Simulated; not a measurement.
# Pb2Rh4Pr4, a composed functional: a self-consistent calculation at fixed positions

Program: an electronic-structure code (development build), plane waves with its own PAW datasets. The cell is a known structure type with other elements put in, at an estimated volume. It was generated, and needn't be a real material.

## Input

Lengths are in Å, energies in eV and positions fractional. Keys for the starting density, mixing and convergence are left out.

```yaml
crystal:
  lattice:
    - [7.863853, 0.0, 0.0]
    - [0.0, 7.863853, 0.0]
    - [0.0, 0.0, 3.829554]
  atoms:
    - { symbol: Pb, position: [0.0, 0.0, 0.0] }
    - { symbol: Pb, position: [0.5, 0.5, 0.0] }
    - { symbol: Rh, position: [0.377, 0.877, 0.0] }
    - { symbol: Rh, position: [0.123, 0.377, 0.0] }
    - { symbol: Rh, position: [0.623, 0.123, 0.0] }
    - { symbol: Rh, position: [0.877, 0.623, 0.0] }
    - { symbol: Pr, position: [0.1763, 0.6763, 0.5] }
    - { symbol: Pr, position: [0.3237, 0.1763, 0.5] }
    - { symbol: Pr, position: [0.8237, 0.3237, 0.5] }
    - { symbol: Pr, position: [0.6763, 0.8237, 0.5] }
kpoints:
  mp_grid: { grid: [3, 3, 5], shift: [0.0, 0.0, 0.5] }
magnetization:
  spin_polarized: false
scf:
  occupations: { method: fermi_dirac }
  lower_state_search: "off"
hamiltonian:
  pseudopotentials: { kind: paw }
  xc:
    exchange: { pbe: { weight: 1.0, kappa: 1.104, mu: 0.1011 } }
    correlation: { pbe: { weight: 1.0, beta: 0.0421 } }
basis:
  ecutwfc: 420
```

## Result

- Free energy: -76019.9233 eV per cell, -7601.9923 eV per atom (its zero depends on the PAW datasets)
- Energy extrapolated to zero smearing: -76019.1642 eV per cell
- Valence electrons: 148
- k-points at the start of the run: 9
- Spin: not polarised

Electrons near each atom are the smooth valence density's integral over a sphere (radii in Å: Pb 1.40, Rh 1.40, Pr 1.40). The spheres may overlap, only waves up to 11 Å⁻¹ are summed, and the values aren't ionic charges.

| Atom | Electrons |
|---|---|
| Pb 1 | 12.08 |
| Pb 2 | 12.08 |
| Rh 3 | 16.21 |
| Rh 4 | 16.21 |
| Rh 5 | 16.21 |
| Rh 6 | 16.21 |
| Pr 7 | 10.45 |
| Pr 8 | 10.45 |
| Pr 9 | 10.45 |
| Pr 10 | 10.45 |

Long-wave Fourier components of the smooth valence density, as its integral over the cell times exp(-iG·r), in electrons:

| h k l | d, Å | Re | Im |
|---|---|---|---|
| 1 1 0 | 5.561 | -15.4 | 0.00 |
| 1 -1 0 | 5.561 | -15.4 | 0.00 |
| 0 2 0 | 3.932 | 1.77 | 0.00 |
| 2 0 0 | 3.932 | 1.77 | 0.00 |
| 0 0 1 | 3.830 | 39.7 | 0.00 |
| 1 2 0 | 3.517 | 14.2 | 0.00 |
| 1 -2 0 | 3.517 | -14.2 | 0.00 |
| 2 1 0 | 3.517 | -14.2 | 0.00 |
| 2 -1 0 | 3.517 | 14.2 | 0.00 |
| 1 1 1 | 3.154 | -2.35 | 0.00 |
| 1 1 -1 | 3.154 | -2.35 | 0.00 |
| 1 -1 1 | 3.154 | -2.35 | 0.00 |
| 1 -1 -1 | 3.154 | -2.35 | 0.00 |
| 2 2 0 | 2.780 | 21.0 | 0.00 |

This state isn't known to be the ground state.
